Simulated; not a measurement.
# Tb2S4Rb2, r2SCAN: a self-consistent calculation at fixed positions

Program: an electronic-structure code (development build), plane waves with its own PAW datasets. The cell matches entry 4030797 of the Crystallography Open Database, at 1.033 times its volume per atom.

## Input

Lengths are in Å, energies in eV and positions fractional. Keys for the starting density, mixing and convergence are left out.

```yaml
crystal:
  lattice:
    - [4.12485102, 2.38147465, 15.41697442]
    - [-2.06242551, 1.19073732, 7.70848721]
    - [0.0, -2.38148476, 7.70848721]
  atoms:
    - { symbol: Tb, position: [0.25, 0.5, 0.5], spin: 6.0 }
    - { symbol: Tb, position: [0.75, 0.5, 0.5], spin: -6.0 }
    - { symbol: S, position: [0.11575, 0.2315, 0.2315] }
    - { symbol: S, position: [0.61575, 0.2315, 0.2315] }
    - { symbol: S, position: [0.38425, 0.7685, 0.7685] }
    - { symbol: S, position: [0.88425, 0.7685, 0.7685] }
    - { symbol: Rb, position: [0.0, 0.0, 0.0] }
    - { symbol: Rb, position: [0.5, 0.0, 0.0] }
kpoints:
  mp_grid: { grid: [3, 5, 5], shift: [0.0, 0.5, 0.5] }
magnetization:
  spin_polarized: true
scf:
  occupations: { method: fermi_dirac }
hamiltonian:
  pseudopotentials: { kind: paw }
  xc: r2scan
basis:
  ecutwfc: 500
```

## Result

- Free energy: -30110.2608 eV per cell, -3763.7826 eV per atom (its zero depends on the PAW datasets)
- Energy extrapolated to zero smearing: -30110.2584 eV per cell
- Valence electrons: 80
- k-points at the start of the run: 24
- Spin: collinear
- Total spin moment of the cell: about 0.0 μB

Electrons near each atom are the smooth valence density's integral over a sphere (radii in Å: Tb 1.40, S 1.32, Rb 1.40). The spheres may overlap, only waves up to 11 Å⁻¹ are summed, and the values aren't ionic charges. The spin moments are the program's own, from other spheres that don't overlap.

| Atom | Electrons | Spin moment, μB |
|---|---|---|
| Tb 1 | 16.59 | 5.94 |
| Tb 2 | 16.59 | -5.94 |
| S 3 | 5.39 | 0.00 |
| S 4 | 5.39 | 0.00 |
| S 5 | 5.39 | 0.00 |
| S 6 | 5.39 | 0.00 |
| Rb 7 | 7.48 | 0.00 |
| Rb 8 | 7.48 | 0.00 |

Long-wave Fourier components of the smooth valence density, as its integral over the cell times exp(-iG·r), in electrons:

| h k l | d, Å | Re | Im |
|---|---|---|---|
| 2 1 1 | 7.708 | -26.3 | 0.00 |
| 4 2 2 | 3.854 | 26.0 | 0.00 |
| 2 0 0 | 3.530 | -13.9 | 0.00 |
| 0 0 1 | 3.530 | -13.9 | 0.00 |
| 0 1 0 | 3.530 | -13.9 | 0.00 |
| 0 1 1 | 3.413 | 22.0 | 0.00 |
| 2 0 1 | 3.413 | 22.0 | 0.00 |
| 2 1 0 | 3.413 | 22.0 | 0.00 |
| 4 1 1 | 3.039 | 41.6 | 0.00 |
| 2 1 2 | 3.039 | 41.6 | 0.00 |
| 2 2 1 | 3.039 | 41.6 | 0.00 |
| 2 2 2 | 2.827 | -8.95 | 0.00 |
| 4 1 2 | 2.827 | -8.95 | 0.00 |
| 4 2 1 | 2.827 | -8.95 | 0.00 |

This state isn't known to be the ground state. An open f shell has many self-consistent states, and a run often ends in a higher one.
